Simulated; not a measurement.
# Sb2Cd2Br2S4, PBE: a self-consistent calculation at fixed positions

Program: an electronic-structure code (development build), plane waves with its own PAW datasets. The cell matches entry 4001492 of the Crystallography Open Database, at 1.024 times its volume per atom.

## Input

Lengths are in Å, energies in eV and positions fractional. Keys for the starting density, mixing and convergence are left out.

```yaml
crystal:
  lattice:
    - [0.0, 3.961866, 0.0]
    - [6.519795, -1.980933, 0.0]
    - [0.18862, 0.0, -9.735034]
  atoms:
    - { symbol: Sb, position: [0.28673, 0.57346, 0.31185] }
    - { symbol: Sb, position: [0.71327, 0.42654, 0.68815] }
    - { symbol: Cd, position: [0.0, 0.0, 0.0] }
    - { symbol: Cd, position: [0.0, 0.0, 0.5] }
    - { symbol: Br, position: [0.36487, 0.72974, 0.92411] }
    - { symbol: Br, position: [0.63513, 0.27026, 0.07589] }
    - { symbol: S, position: [0.35424, 0.70848, 0.54971] }
    - { symbol: S, position: [0.64576, 0.29152, 0.45029] }
    - { symbol: S, position: [0.91539, 0.83078, 0.25877] }
    - { symbol: S, position: [0.08461, 0.16922, 0.74123] }
kpoints:
  mp_grid: { grid: [5, 3, 2], shift: [0.5, 0.0, 0.5] }
magnetization:
  spin_polarized: false
scf:
  occupations: { method: fermi_dirac }
  lower_state_search: "off"
hamiltonian:
  pseudopotentials: { kind: paw }
  xc: pbe
basis:
  ecutwfc: 420
```

## Result

- Free energy: -38657.6708 eV per cell, -3865.7671 eV per atom (its zero depends on the PAW datasets)
- Energy extrapolated to zero smearing: -38657.6708 eV per cell
- Valence electrons: 108
- k-points at the start of the run: 15
- Spin: not polarised

Electrons near each atom are the smooth valence density's integral over a sphere (radii in Å: Sb 1.40, Cd 1.40, Br 1.40, S 1.32). The spheres may overlap, only waves up to 11 Å⁻¹ are summed, and the values aren't ionic charges.

| Atom | Electrons |
|---|---|
| Sb 1 | 12.89 |
| Sb 2 | 12.89 |
| Cd 3 | 18.60 |
| Cd 4 | 18.63 |
| Br 5 | 6.06 |
| Br 6 | 6.06 |
| S 7 | 5.29 |
| S 8 | 5.29 |
| S 9 | 5.29 |
| S 10 | 5.29 |

Long-wave Fourier components of the smooth valence density, as its integral over the cell times exp(-iG·r), in electrons:

| h k l | d, Å | Re | Im |
|---|---|---|---|
| 0 0 1 | 9.735 | -10.3 | 0.00 |
| 0 1 0 | 6.519 | 13.7 | 0.00 |
| 0 1 1 | 5.466 | 19.7 | 0.00 |
| 0 1 -1 | 5.369 | -1.40 | 0.00 |
| 0 0 2 | 4.867 | 21.2 | 0.00 |
| 0 1 2 | 3.937 | 28.8 | 0.00 |
| 0 1 -2 | 3.864 | 48.2 | 0.00 |
| 1 0 0 | 3.791 | 22.3 | 0.00 |
| 1 -1 0 | 3.791 | 22.3 | 0.00 |
| 1 0 1 | 3.539 | -9.44 | 0.00 |
| 1 -1 -1 | 3.539 | -9.43 | 0.00 |
| 1 0 -1 | 3.526 | 11.1 | 0.00 |
| 1 -1 1 | 3.526 | 11.1 | 0.00 |
| 0 2 0 | 3.259 | 24.8 | 0.00 |

This state isn't known to be the ground state.
